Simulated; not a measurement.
# PIGd2, PBE: a self-consistent calculation at fixed positions

Program: an electronic-structure code (development build), plane waves with its own PAW datasets. The cell is a known structure type with other elements put in, then strained and with its atoms displaced. It was generated, and needn't be a real material.

## Input

Lengths are in Å, energies in eV and positions fractional. Keys for the starting density, mixing and convergence are left out.

```yaml
crystal:
  lattice:
    - [2.199093, 3.917997, 0.006199]
    - [-2.158301, 3.894446, -0.013224]
    - [-2.139078, 1.283442, 7.679741]
  atoms:
    - { symbol: P, position: [0.574517, 0.897087, 0.474843] }
    - { symbol: I, position: [0.941083, 0.973985, 0.993687] }
    - { symbol: Gd, position: [0.291947, 0.47549, 0.717154] }
    - { symbol: Gd, position: [0.652905, 0.514356, 0.261076] }
kpoints:
  mp_grid: { grid: [5, 5, 3], shift: [0.0, 0.0, 0.5] }
magnetization:
  spin_polarized: false
scf:
  occupations: { method: fermi_dirac }
  lower_state_search: "off"
hamiltonian:
  pseudopotentials: { kind: paw }
  xc: pbe
basis:
  ecutwfc: 420
```

## Result

- Free energy: -26923.6012 eV per cell, -6730.9003 eV per atom (its zero depends on the PAW datasets)
- Energy extrapolated to zero smearing: -26922.7069 eV per cell
- Valence electrons: 58
- k-points at the start of the run: 38
- Spin: not polarised

Electrons near each atom are the smooth valence density's integral over a sphere (radii in Å: P 1.39, I 1.40, Gd 1.40). The spheres may overlap, only waves up to 11 Å⁻¹ are summed, and the values aren't ionic charges.

| Atom | Electrons |
|---|---|
| P 1 | 4.41 |
| I 2 | 15.17 |
| Gd 3 | 15.79 |
| Gd 4 | 15.86 |

Long-wave Fourier components of the smooth valence density, as its integral over the cell times exp(-iG·r), in electrons:

| h k l | d, Å | Re | Im |
|---|---|---|---|
| 0 0 1 | 7.690 | 6.55 | -0.41 |
| 1 1 0 | 3.852 | 15.3 | 7.25 |
| 0 0 2 | 3.845 | -9.19 | -1.44 |
| 1 0 0 | 3.775 | -1.76 | 3.83 |
| 0 1 1 | 3.733 | 16.1 | 1.03 |
| 1 1 1 | 3.698 | -10.8 | 0.82 |
| 1 0 -1 | 3.621 | -7.10 | 0.11 |
| 0 1 0 | 3.608 | -10.5 | 2.72 |
| 1 1 -1 | 3.237 | 31.7 | 7.90 |
| 1 0 1 | 3.196 | 32.3 | 8.68 |
| 0 1 2 | 3.154 | 31.3 | 7.62 |
| 1 1 2 | 2.979 | 5.87 | 4.61 |
| 0 1 -1 | 2.940 | 8.63 | 0.41 |
| 1 0 -2 | 2.934 | 21.9 | 4.55 |

This state isn't known to be the ground state.
